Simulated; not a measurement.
# Na2Fe2F6, PBE +U: a self-consistent calculation at fixed positions

Program: an electronic-structure code (development build), plane waves with its own PAW datasets. The cell matches entry 4341415 of the Crystallography Open Database, at 1.006 times its volume per atom.

## Input

Lengths are in Å, energies in eV and positions fractional. Keys for the starting density, mixing and convergence are left out.

```yaml
crystal:
  lattice:
    - [3.143441, 0.0, 0.0]
    - [1.571721, -5.113625, 0.0]
    - [0.0, 0.0, -7.472303]
  atoms:
    - { symbol: Na, position: [0.7457, 0.5086, 0.75] }
    - { symbol: Na, position: [0.2543, 0.4914, 0.25] }
    - { symbol: Fe, position: [0.0, 0.0, 0.0], spin: 4.0 }
    - { symbol: Fe, position: [0.0, 0.0, 0.5], spin: 4.0 }
    - { symbol: F, position: [0.0842, 0.8316, 0.75] }
    - { symbol: F, position: [0.9158, 0.1684, 0.25] }
    - { symbol: F, position: [0.6278, 0.7444, 0.0563] }
    - { symbol: F, position: [0.3722, 0.2556, 0.5563] }
    - { symbol: F, position: [0.3722, 0.2556, 0.9437] }
    - { symbol: F, position: [0.6278, 0.7444, 0.4437] }
kpoints:
  mp_grid: { grid: [6, 4, 3], shift: [0.0, 0.5, 0.0] }
magnetization:
  spin_polarized: true
scf:
  occupations: { method: fermi_dirac }
hamiltonian:
  pseudopotentials: { kind: paw }
  xc: pbe
  hubbard:
    projectors: all-electron-ortho-atomic
    sites: [{ species: Fe, l: d, u_eff: 3.93 }]
    double_counting: amf
basis:
  ecutwfc: 420
```

## Result

- Free energy: -16794.9555 eV per cell, -1679.4955 eV per atom (its zero depends on the PAW datasets)
- Energy extrapolated to zero smearing: -16794.9555 eV per cell
- Valence electrons: 92
- k-points at the start of the run: 24
- Spin: collinear, with every site's spin moment under 0.01 μB

Electrons near each atom are the smooth valence density's integral over a sphere (radii in Å: Na 1.40, Fe 1.40, F 0.96). The spheres may overlap, only waves up to 11 Å⁻¹ are summed, and the values aren't ionic charges.

| Atom | Electrons |
|---|---|
| Na 1 | 8.33 |
| Na 2 | 8.33 |
| Fe 3 | 15.42 |
| Fe 4 | 15.42 |
| F 5 | 6.74 |
| F 6 | 6.74 |
| F 7 | 6.72 |
| F 8 | 6.72 |
| F 9 | 6.72 |
| F 10 | 6.72 |

Long-wave Fourier components of the smooth valence density, as its integral over the cell times exp(-iG·r), in electrons:

| h k l | d, Å | Re | Im |
|---|---|---|---|
| 0 1 0 | 5.114 | 17.5 | 0.00 |
| 0 1 1 | 4.220 | -3.05 | 0.00 |
| 0 1 -1 | 4.220 | 3.05 | 0.00 |
| 0 0 2 | 3.736 | 16.8 | 0.00 |
| 0 1 2 | 3.017 | 29.9 | 0.00 |
| 0 1 -2 | 3.017 | 29.9 | 0.00 |
| 1 0 0 | 3.005 | 16.4 | 0.00 |
| 1 1 0 | 3.005 | 16.4 | 0.00 |
| 1 0 1 | 2.788 | -2.33 | 0.00 |
| 1 0 -1 | 2.788 | 2.33 | 0.00 |
| 1 1 1 | 2.788 | 2.33 | 0.00 |
| 1 1 -1 | 2.788 | -2.33 | 0.00 |
| 0 2 0 | 2.557 | 7.82 | 0.00 |
| 0 2 1 | 2.419 | -7.24 | 0.00 |

This state isn't known to be the ground state.
